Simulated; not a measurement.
# Pb2Se2, r2SCAN: a self-consistent calculation at fixed positions

Program: an electronic-structure code (development build), plane waves with its own PAW datasets. The cell is a known structure type with other elements put in, then strained and with its atoms displaced. It was generated, and needn't be a real material.

## Input

Lengths are in Å, energies in eV and positions fractional. Keys for the starting density, mixing and convergence are left out.

```yaml
crystal:
  lattice:
    - [4.629199, 0.017131, 0.028046]
    - [-2.299763, 3.961943, 0.00107]
    - [0.045786, 0.028452, 7.445446]
  atoms:
    - { symbol: Pb, position: [0.313926, 0.648921, 0.994707] }
    - { symbol: Pb, position: [0.689217, 0.350915, 0.509628] }
    - { symbol: Se, position: [0.319523, 0.652385, 0.389861] }
    - { symbol: Se, position: [0.699186, 0.403757, 0.872025] }
kpoints:
  mp_grid: { grid: [5, 5, 3], shift: [0.5, 0.5, 0.5] }
magnetization:
  spin_polarized: false
scf:
  occupations: { method: fermi_dirac }
  lower_state_search: "off"
hamiltonian:
  pseudopotentials: { kind: paw }
  xc: r2scan
basis:
  ecutwfc: 500
```

## Result

- Free energy: -34799.1109 eV per cell, -8699.7777 eV per atom (its zero depends on the PAW datasets)
- Energy extrapolated to zero smearing: -34799.1104 eV per cell
- Valence electrons: 60
- k-points at the start of the run: 38
- Spin: not polarised

Electrons near each atom are the smooth valence density's integral over a sphere (radii in Å: Pb 1.40, Se 1.40). The spheres may overlap, only waves up to 11 Å⁻¹ are summed, and the values aren't ionic charges.

| Atom | Electrons |
|---|---|
| Pb 1 | 11.98 |
| Pb 2 | 12.02 |
| Se 3 | 15.06 |
| Se 4 | 15.14 |

Long-wave Fourier components of the smooth valence density, as its integral over the cell times exp(-iG·r), in electrons:

| h k l | d, Å | Re | Im |
|---|---|---|---|
| 0 0 1 | 7.445 | -1.16 | 2.35 |
| 1 0 0 | 4.012 | -16.7 | 0.63 |
| 1 -1 0 | 3.986 | -19.7 | -1.11 |
| 0 1 0 | 3.970 | -28.9 | 3.18 |
| 0 0 2 | 3.722 | 19.8 | 24.0 |
| 1 0 1 | 3.553 | -14.3 | 0.58 |
| 1 -1 1 | 3.524 | 17.6 | -0.32 |
| 0 1 1 | 3.514 | 9.85 | -1.53 |
| 1 0 -1 | 3.511 | 16.5 | 0.19 |
| 1 -1 -1 | 3.505 | -12.8 | -2.25 |
| 0 1 -1 | 3.492 | -12.9 | 4.79 |
| 1 0 2 | 2.748 | -5.37 | -9.37 |
| 1 -1 2 | 2.730 | -7.84 | -5.52 |
| 0 1 2 | 2.726 | -12.1 | -12.1 |

This state isn't known to be the ground state.
